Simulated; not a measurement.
# Nb2P2In2, r2SCAN: a self-consistent calculation at fixed positions

Program: an electronic-structure code (development build), plane waves with its own PAW datasets. The cell is a known structure type with other elements put in, at an estimated volume. It was generated, and needn't be a real material.

## Input

Lengths are in Å, energies in eV and positions fractional. Keys for the starting density, mixing and convergence are left out.

```yaml
crystal:
  lattice:
    - [0.0, 0.0, 4.87930596]
    - [3.50387037, 0.0, 0.0]
    - [1.75193468, 6.2395604, -2.43965298]
  atoms:
    - { symbol: Nb, position: [0.6188, 0.8812, 0.2376] }
    - { symbol: Nb, position: [0.3812, 0.1188, 0.7624] }
    - { symbol: P, position: [0.221, 0.5, 0.0] }
    - { symbol: P, position: [0.779, 0.5, 0.0] }
    - { symbol: In, position: [0.211, 0.789, 0.422] }
    - { symbol: In, position: [0.789, 0.211, 0.578] }
kpoints:
  mp_grid: { grid: [4, 5, 3], shift: [0.0, 0.0, 0.5] }
magnetization:
  spin_polarized: false
scf:
  occupations: { method: fermi_dirac, width: 0.0987 }
  lower_state_search: "off"
hamiltonian:
  pseudopotentials: { kind: paw }
  xc: r2scan
basis:
  ecutwfc: 500
```

## Result

- Free energy: -21869.4326 eV per cell, -3644.9054 eV per atom (its zero depends on the PAW datasets)
- Energy extrapolated to zero smearing: -21869.3815 eV per cell
- Valence electrons: 62
- k-points at the start of the run: 31
- Spin: not polarised

Electrons near each atom are the smooth valence density's integral over a sphere (radii in Å: Nb 1.40, P 1.39, In 1.40). The spheres may overlap, only waves up to 11 Å⁻¹ are summed, and the values aren't ionic charges.

| Atom | Electrons |
|---|---|
| Nb 1 | 11.52 |
| Nb 2 | 11.52 |
| P 3 | 4.83 |
| P 4 | 4.83 |
| In 5 | 11.79 |
| In 6 | 11.79 |

Long-wave Fourier components of the smooth valence density, as its integral over the cell times exp(-iG·r), in electrons:

| h k l | d, Å | Re | Im |
|---|---|---|---|
| 0 0 1 | 6.240 | -10.2 | 0.00 |
| 1 0 0 | 4.544 | -8.07 | 0.00 |
| 1 0 -1 | 4.544 | -8.07 | 0.00 |
| 0 1 0 | 3.373 | 10.9 | 0.00 |
| 0 1 1 | 3.373 | 10.9 | 0.00 |
| 1 0 1 | 3.166 | -1.06 | 0.00 |
| 1 0 -2 | 3.166 | -1.06 | 0.00 |
| 0 0 2 | 3.120 | -1.47 | 0.00 |
| 1 -1 -1 | 2.846 | 1.15 | 0.00 |
| 1 1 0 | 2.846 | 1.14 | 0.00 |
| 0 1 2 | 2.680 | -19.0 | 0.00 |
| 0 1 -1 | 2.680 | -19.0 | 0.00 |
| 1 -1 0 | 2.589 | -12.9 | 0.00 |
| 1 -1 -2 | 2.589 | -12.9 | 0.00 |

This state isn't known to be the ground state.
